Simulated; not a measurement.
# I6Cs2Pt, a composed functional: a self-consistent calculation at fixed positions

Program: an electronic-structure code (development build), plane waves with its own PAW datasets. The cell is strained, with displaced atoms. It was generated, and needn't be a real material.

## Input

Lengths are in Å, energies in eV and positions fractional. Keys for the starting density, mixing and convergence are left out.

```yaml
crystal:
  lattice:
    - [0.032986, 5.669813, 5.657542]
    - [5.689233, 0.016363, 5.674165]
    - [5.627846, 5.62505, 0.07775]
  atoms:
    - { symbol: I, position: [0.790098, 0.192785, 0.243481] }
    - { symbol: I, position: [0.257378, 0.736002, 0.24417] }
    - { symbol: I, position: [0.225313, 0.777704, 0.770806] }
    - { symbol: I, position: [0.722498, 0.221577, 0.80384] }
    - { symbol: I, position: [0.215745, 0.240247, 0.783665] }
    - { symbol: I, position: [0.739619, 0.748296, 0.253139] }
    - { symbol: Cs, position: [0.255587, 0.256642, 0.240682] }
    - { symbol: Cs, position: [0.732995, 0.743642, 0.74627] }
    - { symbol: Pt, position: [0.967552, 0.011183, 0.997701] }
kpoints:
  mp_grid: { grid: [3, 3, 3], shift: [0.0, 0.5, 0.5] }
magnetization:
  spin_polarized: false
scf:
  occupations: { method: fermi_dirac }
  lower_state_search: "off"
hamiltonian:
  pseudopotentials: { kind: paw }
  xc: { exchange: { b88: 0.28, pbe: 0.72 }, correlation: pbesol }
basis:
  ecutwfc: 420
```

## Result

- Free energy: -69107.1658 eV per cell, -7678.5740 eV per atom (its zero depends on the PAW datasets)
- Energy extrapolated to zero smearing: -69107.1461 eV per cell
- Valence electrons: 138
- k-points at the start of the run: 14
- Spin: not polarised

Electrons near each atom are the smooth valence density's integral over a sphere (radii in Å: I 1.40, Cs 1.40, Pt 1.40). The spheres may overlap, only waves up to 11 Å⁻¹ are summed, and the values aren't ionic charges.

| Atom | Electrons |
|---|---|
| I 1 | 15.23 |
| I 2 | 15.06 |
| I 3 | 15.15 |
| I 4 | 15.18 |
| I 5 | 15.10 |
| I 6 | 15.08 |
| Cs 7 | 6.69 |
| Cs 8 | 6.69 |
| Pt 9 | 17.15 |

Long-wave Fourier components of the smooth valence density, as the integral over the cell of the density times exp(-iG·r), in electrons:

| h k l | d, Å | Re | Im |
|---|---|---|---|
| 1 1 1 | 6.557 | 22.7 | 2.45 |
| 0 1 0 | 6.531 | 25.3 | -0.08 |
| 1 0 0 | 6.506 | 19.7 | 2.92 |
| 0 0 1 | 6.437 | 27.1 | -1.11 |
| 0 1 1 | 5.641 | 32.7 | -5.43 |
| 1 0 1 | 5.639 | 30.9 | 2.95 |
| 1 1 0 | 5.626 | 31.0 | 3.39 |
| 1 2 1 | 4.018 | -0.63 | 1.64 |
| 2 1 1 | 4.005 | -2.71 | -3.21 |
| 1 -1 0 | 3.999 | -0.14 | 11.4 |
| 1 1 2 | 3.978 | -1.47 | 5.53 |
| 0 1 -1 | 3.961 | -1.06 | -8.67 |
| 1 0 -1 | 3.951 | -2.21 | 1.33 |
| 2 2 1 | 3.418 | 9.86 | 2.19 |

This state isn't known to be the ground state.
